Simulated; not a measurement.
# YOs2Si4W, PBEsol: a self-consistent calculation at fixed positions

Program: an electronic-structure code (development build), plane waves with its own PAW datasets. The cell is a stack of two films. It was generated, and needn't be a real material.

## Input

Lengths are in Å, energies in eV and positions fractional. Keys for the starting density, mixing and convergence are left out.

```yaml
crystal:
  lattice:
    - [6.040331, -0.017947, 0.013223]
    - [1.145762, 3.491122, 0.011188]
    - [0.013804, 0.015697, 6.325871]
  atoms:
    - { symbol: "Y", position: [0.114128, 0.55198, 0.307932] }
    - { symbol: Os, position: [0.693381, 0.262864, 0.474809] }
    - { symbol: Os, position: [0.537615, 0.840467, 0.151596] }
    - { symbol: Si, position: [0.484206, 0.859706, 0.5533] }
    - { symbol: Si, position: [0.750263, 0.230337, 0.071959] }
    - { symbol: W, position: [0.250413, 0.19228, 0.808617] }
    - { symbol: Si, position: [0.578626, 0.518809, 0.815563] }
    - { symbol: Si, position: [0.916064, 0.86971, 0.815918] }
kpoints:
  mp_grid: { grid: [3, 5, 3], shift: [0.0, 0.5, 0.5] }
magnetization:
  spin_polarized: false
scf:
  occupations: { method: gaussian, width: 0.2732 }
  lower_state_search: "off"
hamiltonian:
  pseudopotentials: { kind: paw }
  xc: pbesol
basis:
  ecutwfc: 420
```

## Result

- Free energy: -39036.1092 eV per cell, -4879.5137 eV per atom (its zero depends on the PAW datasets)
- Energy extrapolated to zero smearing: -39036.0155 eV per cell
- Valence electrons: 73
- k-points at the start of the run: 23
- Spin: not polarised

Electrons near each atom are the smooth valence density's integral over a sphere (radii in Å: Y 1.40, Os 1.40, Si 1.40, W 1.40). The spheres may overlap, only waves up to 11 Å⁻¹ are summed, and the values aren't ionic charges.

| Atom | Electrons |
|---|---|
| Y 1 | 8.80 |
| Os 2 | 15.23 |
| Os 3 | 15.22 |
| Si 4 | 4.77 |
| Si 5 | 4.63 |
| W 6 | 12.52 |
| Si 7 | 4.53 |
| Si 8 | 3.61 |

Long-wave Fourier components of the smooth valence density, as its integral over the cell times exp(-iG·r), in electrons:

| h k l | d, Å | Re | Im |
|---|---|---|---|
| 0 0 1 | 6.326 | -2.31 | -5.60 |
| 1 0 0 | 5.745 | -14.4 | 4.03 |
| 1 0 1 | 4.258 | 5.46 | -4.10 |
| 1 0 -1 | 4.247 | -10.6 | -12.5 |
| 1 1 0 | 3.505 | -6.25 | -2.77 |
| 0 1 0 | 3.494 | 2.85 | -6.76 |
| 0 0 2 | 3.163 | -3.75 | 2.78 |
| 1 1 1 | 3.074 | -10.2 | -7.15 |
| 0 1 1 | 3.065 | 17.1 | 12.2 |
| 1 1 -1 | 3.057 | -14.1 | -7.96 |
| 0 1 -1 | 3.052 | -5.68 | 5.93 |
| 2 0 0 | 2.872 | -4.11 | -14.3 |
| 1 0 2 | 2.774 | 2.54 | 23.8 |
| 1 0 -2 | 2.768 | -9.38 | 4.30 |

This state isn't known to be the ground state.
